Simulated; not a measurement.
# Ge2Na2Y2, a composed functional: a self-consistent calculation at fixed positions

Program: an electronic-structure code (development build), plane waves with its own PAW datasets. The cell is a known structure type with other elements put in, at an estimated volume. It was generated, and needn't be a real material.

## Input

Lengths are in Å, energies in eV and positions fractional. Keys for the starting density, mixing and convergence are left out.

```yaml
crystal:
  lattice:
    - [0.0, 4.155122, 0.0]
    - [4.155122, 0.0, 0.0]
    - [2.077561, 2.077561, -7.828951]
  atoms:
    - { symbol: Ge, position: [0.136, 0.136, 0.728] }
    - { symbol: Ge, position: [0.864, 0.864, 0.272] }
    - { symbol: Na, position: [0.5, 0.0, 0.0] }
    - { symbol: Na, position: [0.0, 0.5, 0.0] }
    - { symbol: "Y", position: [0.333, 0.333, 0.334] }
    - { symbol: "Y", position: [0.667, 0.667, 0.666] }
kpoints:
  mp_grid: { grid: [5, 5, 3], shift: [0.0, 0.0, 0.5] }
magnetization:
  spin_polarized: false
scf:
  occupations: { method: fermi_dirac }
  lower_state_search: "off"
hamiltonian:
  pseudopotentials: { kind: paw }
  xc: { exchange: slater, correlation: none }
basis:
  ecutwfc: 420
```

## Result

- Free energy: -18462.4470 eV per cell, -3077.0745 eV per atom (its zero depends on the PAW datasets)
- Energy extrapolated to zero smearing: -18462.3757 eV per cell
- Valence electrons: 68
- k-points at the start of the run: 24
- Spin: not polarised

Electrons near each atom are the smooth valence density's integral over a sphere (radii in Å: Ge 1.40, Na 1.40, Y 1.40). The spheres may overlap, only waves up to 11 Å⁻¹ are summed, and the values aren't ionic charges.

| Atom | Electrons |
|---|---|
| Ge 1 | 12.98 |
| Ge 2 | 12.98 |
| Na 3 | 8.48 |
| Na 4 | 8.48 |
| Y 5 | 8.86 |
| Y 6 | 8.86 |

Long-wave Fourier components of the smooth valence density, as its integral over the cell times exp(-iG·r), in electrons:

| h k l | d, Å | Re | Im |
|---|---|---|---|
| 0 0 1 | 7.829 | 3.56 | 0.00 |
| 0 1 0 | 4.016 | 7.95 | 0.00 |
| 0 1 1 | 4.016 | 7.95 | 0.00 |
| 1 0 0 | 4.016 | 7.95 | 0.00 |
| 1 0 1 | 4.016 | 7.95 | 0.00 |
| 0 0 2 | 3.914 | -13.5 | 0.00 |
| 0 1 2 | 3.251 | -5.63 | 0.00 |
| 0 1 -1 | 3.251 | -5.63 | 0.00 |
| 1 0 2 | 3.251 | -5.63 | 0.00 |
| 1 0 -1 | 3.251 | -5.63 | 0.00 |
| 1 1 1 | 2.938 | 15.9 | 0.00 |
| 1 -1 0 | 2.938 | 15.9 | 0.00 |
| 1 1 0 | 2.751 | -20.1 | 0.00 |
| 1 1 2 | 2.751 | -20.1 | 0.00 |

This state isn't known to be the ground state.
